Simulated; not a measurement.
# CsTa3O10Ca2, r2SCAN: a self-consistent calculation at fixed positions

Program: an electronic-structure code (development build), plane waves with its own PAW datasets. The cell is strained, with displaced atoms. It was generated, and needn't be a real material.

## Input

Lengths are in Å, energies in eV and positions fractional. Keys for the starting density, mixing and convergence are left out.

```yaml
crystal:
  lattice:
    - [3.97616849, 0.02093512, 0.01397427]
    - [0.02093512, 4.01653284, -0.00663858]
    - [0.05513871, -0.02619407, 15.55246162]
  atoms:
    - { symbol: Cs, position: [0.50813149, 0.49781495, 0.50630017] }
    - { symbol: Ta, position: [0.99223783, 0.01363651, 0.00020474] }
    - { symbol: Ta, position: [0.00688182, 0.02232954, 0.27668019] }
    - { symbol: Ta, position: [0.01063854, 0.95895122, 0.72232667] }
    - { symbol: O, position: [0.97789615, 0.52587846, 0.2491927] }
    - { symbol: O, position: [0.49272868, 0.99349715, 0.25297608] }
    - { symbol: O, position: [0.00826267, 0.52042825, 0.75065296] }
    - { symbol: O, position: [0.49934007, 0.02785944, 0.74936104] }
    - { symbol: O, position: [0.99053416, 0.02540951, 0.12793757] }
    - { symbol: O, position: [0.96465522, 0.02385798, 0.88025356] }
    - { symbol: O, position: [0.00823264, 0.99379923, 0.39049717] }
    - { symbol: O, position: [0.0001001, 0.00399812, 0.61263216] }
    - { symbol: Ca, position: [0.4913283, 0.49754349, 0.15350277] }
    - { symbol: Ca, position: [0.50671816, 0.51970364, 0.85913293] }
    - { symbol: O, position: [0.01391582, 0.46362871, 0.99889577] }
    - { symbol: O, position: [0.48806967, 0.01803751, 0.00099095] }
kpoints:
  mp_grid: { grid: [5, 5, 2], shift: [0.5, 0.0, 0.5] }
magnetization:
  spin_polarized: false
scf:
  occupations: { method: fermi_dirac }
  lower_state_search: "off"
hamiltonian:
  pseudopotentials: { kind: paw }
  xc: r2scan
basis:
  ecutwfc: 500
```

## Result

- Free energy: -44870.9838 eV per cell, -2804.4365 eV per atom (its zero depends on the PAW datasets)
- Energy extrapolated to zero smearing: -44870.9838 eV per cell
- Valence electrons: 128
- k-points at the start of the run: 25
- Spin: not polarised

Electrons near each atom are the smooth valence density's integral over a sphere (radii in Å: Cs 1.40, Ta 1.40, O 0.95, Ca 1.40). The spheres may overlap, only waves up to 11 Å⁻¹ are summed, and the values aren't ionic charges.

| Atom | Electrons |
|---|---|
| Cs 1 | 6.68 |
| Ta 2 | 12.22 |
| Ta 3 | 11.86 |
| Ta 4 | 12.25 |
| O 5 | 5.79 |
| O 6 | 5.81 |
| O 7 | 5.84 |
| O 8 | 5.77 |
| O 9 | 5.75 |
| O 10 | 5.79 |
| O 11 | 5.76 |
| O 12 | 5.83 |
| Ca 13 | 8.33 |
| Ca 14 | 8.27 |
| O 15 | 5.86 |
| O 16 | 5.82 |

Long-wave Fourier components of the smooth valence density, as its integral over the cell times exp(-iG·r), in electrons:

| h k l | d, Å | Re | Im |
|---|---|---|---|
| 0 0 1 | 15.552 | 22.5 | -0.29 |
| 0 0 2 | 7.776 | -16.9 | -0.25 |
| 0 0 3 | 5.184 | 8.27 | 2.86 |
| 0 1 0 | 4.016 | 27.5 | -1.60 |
| 1 0 0 | 3.976 | 27.4 | 0.18 |
| 0 1 -1 | 3.892 | 3.70 | -3.08 |
| 0 0 4 | 3.888 | 24.9 | 2.45 |
| 0 1 1 | 3.886 | -1.23 | -3.58 |
| 1 0 1 | 3.859 | 1.01 | 0.74 |
| 1 0 -1 | 3.845 | 1.61 | 0.70 |
| 0 1 -2 | 3.573 | -4.67 | -4.25 |
| 0 1 2 | 3.563 | -5.19 | -4.17 |
| 1 0 2 | 3.550 | -6.36 | 0.19 |
| 1 0 -2 | 3.530 | -3.96 | 0.72 |

This state isn't known to be the ground state.
